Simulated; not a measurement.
# Cu2Br6Cs2, PBE: a self-consistent calculation at fixed positions

Program: an electronic-structure code (development build), plane waves with its own PAW datasets. The cell is a known structure type with other elements put in, then strained and with its atoms displaced. It was generated, and needn't be a real material.

## Input

Lengths are in Å, energies in eV and positions fractional. Keys for the starting density, mixing and convergence are left out.

```yaml
crystal:
  lattice:
    - [0.001807, 7.867825, 0.00051]
    - [7.867251, 0.001807, -0.002238]
    - [3.936159, 3.934444, -5.733865]
  atoms:
    - { symbol: Cu, position: [0.992271, 0.020052, 0.980196] }
    - { symbol: Cu, position: [0.517975, 0.522462, 0.976109] }
    - { symbol: Br, position: [0.233241, 0.221783, 0.978302] }
    - { symbol: Br, position: [0.249053, 0.805995, 0.975613] }
    - { symbol: Br, position: [0.763284, 0.78014, 0.993273] }
    - { symbol: Br, position: [0.788095, 0.216329, 0.987131] }
    - { symbol: Br, position: [0.704784, 0.690239, 0.581582] }
    - { symbol: Br, position: [0.267909, 0.305828, 0.411145] }
    - { symbol: Cs, position: [0.757852, 0.256047, 0.502746] }
    - { symbol: Cs, position: [0.257835, 0.790969, 0.468478] }
kpoints:
  mp_grid: { grid: [3, 3, 3], shift: [0.0, 0.0, 0.0] }
magnetization:
  spin_polarized: false
scf:
  occupations: { method: fermi_dirac }
  lower_state_search: "off"
hamiltonian:
  pseudopotentials: { kind: paw }
  xc: pbe
basis:
  ecutwfc: 420
```

## Result

- Free energy: -41299.9164 eV per cell, -4129.9916 eV per atom (its zero depends on the PAW datasets)
- Energy extrapolated to zero smearing: -41299.8673 eV per cell
- Valence electrons: 98
- k-points at the start of the run: 14
- Spin: not polarised

Electrons near each atom are the smooth valence density's integral over a sphere (radii in Å: Cu 1.40, Br 1.40, Cs 1.40). The spheres may overlap, only waves up to 11 Å⁻¹ are summed, and the values aren't ionic charges.

| Atom | Electrons |
|---|---|
| Cu 1 | 18.39 |
| Cu 2 | 18.20 |
| Br 3 | 6.02 |
| Br 4 | 5.99 |
| Br 5 | 6.01 |
| Br 6 | 6.12 |
| Br 7 | 6.09 |
| Br 8 | 6.05 |
| Cs 9 | 6.68 |
| Cs 10 | 6.69 |

Long-wave Fourier components of the smooth valence density, as its integral over the cell times exp(-iG·r), in electrons:

| h k l | d, Å | Re | Im |
|---|---|---|---|
| 0 1 1 | 6.489 | 3.45 | 0.14 |
| 1 0 0 | 6.488 | 0.29 | 2.45 |
| 1 0 1 | 6.487 | -2.11 | 2.06 |
| 0 1 0 | 6.485 | 2.70 | -0.25 |
| 0 0 1 | 5.733 | 34.2 | 5.68 |
| 1 1 1 | 5.564 | 33.4 | -0.07 |
| 1 -1 0 | 5.562 | 33.5 | 3.73 |
| 1 1 2 | 3.994 | 34.2 | 1.21 |
| 1 -1 -1 | 3.993 | 33.7 | -0.76 |
| 1 1 0 | 3.992 | 33.3 | -9.39 |
| 1 -1 1 | 3.991 | 34.2 | 9.02 |
| 2 0 1 | 3.934 | 32.5 | 3.86 |
| 0 2 1 | 3.934 | 33.8 | -6.05 |
| 0 1 2 | 3.439 | 7.37 | 0.24 |

This state isn't known to be the ground state.
